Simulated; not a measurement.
# B2Tm, a composed functional: a self-consistent calculation at fixed positions

Program: an electronic-structure code (development build), plane waves with its own PAW datasets. The cell is strained, with displaced atoms. It was generated, and needn't be a real material.

## Input

Lengths are in Å, energies in eV and positions fractional. Keys for the starting density, mixing and convergence are left out.

```yaml
crystal:
  lattice:
    - [1.709217, 2.904425, 0.046114]
    - [-1.563791, 2.820463, 0.082924]
    - [-0.042347, 0.085708, 3.93506]
  atoms:
    - { symbol: B, position: [0.350083, 0.321384, 0.468372] }
    - { symbol: B, position: [0.682273, 0.645277, 0.508976] }
    - { symbol: Tm, position: [0.011027, 0.999171, 0.015378] }
kpoints:
  mp_grid: { grid: [6, 6, 5], shift: [0.5, 0.5, 0.5] }
magnetization:
  spin_polarized: false
scf:
  occupations: { method: gaussian, width: 0.0939 }
  lower_state_search: "off"
hamiltonian:
  pseudopotentials: { kind: paw }
  xc: { exchange: { rpbe: 0.69, b88: 0.31 }, correlation: vwn5 }
basis:
  ecutwfc: 420
```

## Result

- Free energy: -13333.2004 eV per cell, -4444.4001 eV per atom (its zero depends on the PAW datasets)
- Energy extrapolated to zero smearing: -13333.1691 eV per cell
- Valence electrons: 29
- k-points at the start of the run: 90
- Spin: not polarised

Electrons near each atom are the smooth valence density's integral over a sphere (radii in Å: B 1.15, Tm 1.40). The spheres may overlap, only waves up to 11 Å⁻¹ are summed, and the values aren't ionic charges.

| Atom | Electrons |
|---|---|
| B 1 | 2.96 |
| B 2 | 2.93 |
| Tm 3 | 21.07 |

Long-wave Fourier components of the smooth valence density, as its integral over the cell times exp(-iG·r), in electrons:

| h k l | d, Å | Re | Im |
|---|---|---|---|
| 0 0 1 | 3.931 | 14.0 | -2.05 |
| 1 0 0 | 2.903 | 14.1 | -0.93 |
| 1 1 0 | 2.857 | 14.0 | -0.99 |
| 0 1 0 | 2.776 | 13.7 | -0.07 |
| 1 1 1 | 2.363 | 14.4 | -2.06 |
| 1 0 1 | 2.337 | 13.8 | -2.21 |
| 1 0 -1 | 2.333 | 14.4 | 0.16 |
| 0 1 1 | 2.314 | 13.9 | -1.07 |
| 1 1 -1 | 2.263 | 13.5 | 0.37 |
| 0 1 -1 | 2.224 | 13.7 | 1.32 |
| 0 0 2 | 1.966 | 12.0 | -2.04 |
| 2 1 0 | 1.684 | 9.77 | -1.30 |
| 1 1 2 | 1.655 | 8.84 | -2.43 |
| 0 1 2 | 1.637 | 9.00 | -1.75 |

This state isn't known to be the ground state.
